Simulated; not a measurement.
# Ca4Si6Ag2, PBE: a self-consistent calculation at fixed positions

Program: an electronic-structure code (development build), plane waves with its own PAW datasets. The cell is disordered. It was generated, and needn't be a real material.

## Input

Lengths are in Å, energies in eV and positions fractional. Keys for the starting density, mixing and convergence are left out.

```yaml
crystal:
  lattice:
    - [5.641476, 0.42894, -0.577451]
    - [-0.41514, 7.065611, 0.451587]
    - [-0.362693, -0.37162, 6.826734]
  atoms:
    - { symbol: Ca, position: [0.123833, 0.173207, 0.985212] }
    - { symbol: Ca, position: [0.773709, 0.510388, 0.102988] }
    - { symbol: Ca, position: [0.043595, 0.871531, 0.34085] }
    - { symbol: Ca, position: [0.540714, 0.265637, 0.713099] }
    - { symbol: Si, position: [0.593657, 0.92106, 0.48261] }
    - { symbol: Si, position: [0.529276, 0.221951, 0.292364] }
    - { symbol: Si, position: [0.015146, 0.331603, 0.588797] }
    - { symbol: Si, position: [0.271907, 0.564902, 0.096387] }
    - { symbol: Si, position: [0.706158, 0.58169, 0.504044] }
    - { symbol: Si, position: [0.34175, 0.653433, 0.646331] }
    - { symbol: Ag, position: [0.544149, 0.896692, 0.963342] }
    - { symbol: Ag, position: [0.957379, 0.801538, 0.776112] }
kpoints:
  mp_grid: { grid: [3, 3, 3], shift: [0.5, 0.0, 0.5] }
magnetization:
  spin_polarized: false
scf:
  occupations: { method: fermi_dirac }
  lower_state_search: "off"
hamiltonian:
  pseudopotentials: { kind: paw }
  xc: pbe
basis:
  ecutwfc: 420
```

## Result

- Free energy: -26261.2164 eV per cell, -2188.4347 eV per atom (its zero depends on the PAW datasets)
- Energy extrapolated to zero smearing: -26261.0980 eV per cell
- Valence electrons: 102
- k-points at the start of the run: 14
- Spin: not polarised

Electrons near each atom are the smooth valence density's integral over a sphere (radii in Å: Ca 1.40, Si 1.40, Ag 1.40). The spheres may overlap, only waves up to 11 Å⁻¹ are summed, and the values aren't ionic charges.

| Atom | Electrons |
|---|---|
| Ca 1 | 8.53 |
| Ca 2 | 8.59 |
| Ca 3 | 8.49 |
| Ca 4 | 8.59 |
| Si 5 | 3.23 |
| Si 6 | 3.08 |
| Si 7 | 3.03 |
| Si 8 | 2.99 |
| Si 9 | 3.36 |
| Si 10 | 3.12 |
| Ag 11 | 17.97 |
| Ag 12 | 18.06 |

Long-wave Fourier components of the smooth valence density, as its integral over the cell times exp(-iG·r), in electrons:

| h k l | d, Å | Re | Im |
|---|---|---|---|
| 0 1 0 | 7.091 | 14.2 | 18.7 |
| 0 0 1 | 6.760 | 19.5 | 16.9 |
| 1 0 0 | 5.615 | 1.92 | 10.5 |
| 0 1 1 | 4.928 | 1.49 | 10.8 |
| 0 1 -1 | 4.858 | 14.4 | -2.49 |
| 1 0 -1 | 4.700 | -3.81 | 0.60 |
| 1 1 0 | 4.430 | -9.22 | 6.90 |
| 1 -1 0 | 4.375 | 5.27 | -14.4 |
| 1 0 1 | 4.019 | -9.39 | 3.52 |
| 1 1 -1 | 3.919 | -0.89 | -10.4 |
| 1 -1 -1 | 3.916 | -6.22 | 6.64 |
| 0 2 0 | 3.546 | -11.3 | 21.8 |
| 1 1 1 | 3.523 | -32.5 | -17.0 |
| 1 -1 1 | 3.470 | 1.60 | 12.9 |

This state isn't known to be the ground state.
